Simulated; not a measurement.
# Ti2N2Br2, a composed functional: a self-consistent calculation at fixed positions

Program: an electronic-structure code (development build), plane waves with its own PAW datasets. The cell is strained, with displaced atoms. It was generated, and needn't be a real material.

## Input

Lengths are in Å, energies in eV and positions fractional. Keys for the starting density, mixing and convergence are left out.

```yaml
crystal:
  lattice:
    - [3.815448, 0.000759, -0.015129]
    - [0.000648, 3.300286, 0.009004]
    - [-0.032099, 0.022402, 8.168756]
  atoms:
    - { symbol: Ti, position: [0.997917, 0.507515, 0.076852], spin: 1.0 }
    - { symbol: Ti, position: [0.50367, 0.009534, 0.920509], spin: 1.0 }
    - { symbol: "N", position: [0.988844, 0.984811, 0.948067] }
    - { symbol: "N", position: [0.505615, 0.469318, 0.039935] }
    - { symbol: Br, position: [0.017509, 0.992909, 0.34284] }
    - { symbol: Br, position: [0.502306, 0.484138, 0.655169] }
kpoints:
  mp_grid: { grid: [3, 3, 1], shift: [0, 0, 0] }
magnetization:
  spin_polarized: true
scf:
  occupations: { method: fermi_dirac }
hamiltonian:
  pseudopotentials: { kind: paw }
  xc:
    exchange: pbe
    correlation: pbe
    exx: { coeff: 0.105, omega: 0.293 }
basis:
  ecutwfc: 420
```

## Result

The hybrid ran on the mesh above. Its free energy and density were then corrected to a 5×5×3 mesh, by adding the change that a PBE run showed between the two meshes.

- Free energy: -11342.1911 eV per cell, -1890.3652 eV per atom (its zero depends on the PAW datasets)
- Valence electrons: 48
- k-points at the start of the run: 5
- Spin: collinear, with every site's spin moment under 0.01 μB

Electrons near each atom are the smooth valence density's integral over a sphere (radii in Å: Ti 1.40, N 1.02, Br 1.40). The spheres may overlap, only waves up to 11 Å⁻¹ are summed, and the values aren't ionic charges.

| Atom | Electrons |
|---|---|
| Ti 1 | 11.87 |
| Ti 2 | 12.10 |
| N 3 | 5.16 |
| N 4 | 5.20 |
| Br 5 | 6.06 |
| Br 6 | 6.07 |

Long-wave Fourier components of the smooth valence density, as the integral over the cell of the density times exp(-iG·r), in electrons:

| h k l | d, Å | Re | Im |
|---|---|---|---|
| 0 0 1 | 8.168 | 21.5 | 0.48 |
| 0 0 2 | 4.084 | 13.2 | 0.64 |
| 1 0 0 | 3.815 | -0.05 | 0.37 |
| 1 0 -1 | 3.467 | 0.49 | 12.1 |
| 1 0 1 | 3.446 | -0.45 | -10.4 |
| 0 1 0 | 3.300 | 0.07 | -0.66 |
| 0 1 1 | 3.066 | 0.40 | 3.53 |
| 0 1 -1 | 3.054 | -0.50 | -4.20 |
| 1 0 -2 | 2.799 | -0.27 | 3.83 |
| 1 0 2 | 2.777 | -0.03 | -2.79 |
| 0 0 3 | 2.723 | 10.3 | 0.61 |
| 0 1 2 | 2.574 | -0.61 | 17.2 |
| 0 1 -2 | 2.560 | -0.26 | -17.6 |
| 1 1 0 | 2.497 | -2.74 | 1.74 |

This state isn't known to be the ground state. A hybrid can settle in a wrong state on a partly filled d or f shell, so these values are doubtful.
